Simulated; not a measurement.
# I4Cd2, r2SCAN: a self-consistent calculation at fixed positions

Program: an electronic-structure code (development build), plane waves with its own PAW datasets. The cell is a known structure type with other elements put in, at an estimated volume. It was generated, and needn't be a real material.

## Input

Lengths are in Å, energies in eV and positions fractional. Keys for the starting density, mixing and convergence are left out.

```yaml
crystal:
  lattice:
    - [2.138719, 3.704369, 0.0]
    - [-2.138719, 3.704369, 0.0]
    - [0.0, 0.0, 13.482785]
  atoms:
    - { symbol: I, position: [0.3333, 0.3334, 0.0] }
    - { symbol: I, position: [0.6666, 0.6667, 0.5] }
    - { symbol: Cd, position: [0.3333, 0.3334, 0.375] }
    - { symbol: Cd, position: [0.6666, 0.6667, 0.875] }
    - { symbol: I, position: [0.0, 0.0, 0.25] }
    - { symbol: I, position: [0.0, 0.0, 0.75] }
kpoints:
  mp_grid: { grid: [5, 5, 2], shift: [0.0, 0.0, 0.0] }
magnetization:
  spin_polarized: false
scf:
  occupations: { method: fermi_dirac, width: 0.0162 }
  lower_state_search: "off"
hamiltonian:
  pseudopotentials: { kind: paw }
  xc: r2scan
basis:
  ecutwfc: 500
```

## Result

- Free energy: -46652.7656 eV per cell, -7775.4609 eV per atom (its zero depends on the PAW datasets)
- Energy extrapolated to zero smearing: -46652.7656 eV per cell
- Valence electrons: 108
- k-points at the start of the run: 18
- Spin: not polarised

Electrons near each atom are the smooth valence density's integral over a sphere (radii in Å: I 1.40, Cd 1.40). The spheres may overlap, only waves up to 11 Å⁻¹ are summed, and the values aren't ionic charges.

| Atom | Electrons |
|---|---|
| I 1 | 15.11 |
| I 2 | 15.11 |
| Cd 3 | 18.55 |
| Cd 4 | 18.55 |
| I 5 | 15.11 |
| I 6 | 15.11 |

Long-wave Fourier components of the smooth valence density, as its integral over the cell times exp(-iG·r), in electrons:

| h k l | d, Å | Re | Im |
|---|---|---|---|
| 0 0 2 | 6.741 | 0.00 | 36.3 |
| 0 1 0 | 3.704 | -3.24 | 0.01 |
| 1 0 0 | 3.704 | -3.24 | -0.01 |
| 1 1 0 | 3.704 | -3.23 | 0.00 |
| 0 1 1 | 3.572 | -18.1 | -1.88 |
| 0 1 -1 | 3.572 | 18.1 | -1.89 |
| 1 0 1 | 3.572 | -18.1 | -1.89 |
| 1 0 -1 | 3.572 | 18.1 | -1.88 |
| 1 1 1 | 3.572 | 18.1 | 1.89 |
| 1 1 -1 | 3.572 | -18.1 | 1.89 |
| 0 0 4 | 3.371 | 15.5 | 0.00 |
| 0 1 2 | 3.247 | -32.4 | -14.1 |
| 0 1 -2 | 3.247 | -32.4 | 14.1 |
| 1 0 2 | 3.247 | -32.4 | -14.1 |

This state isn't known to be the ground state.
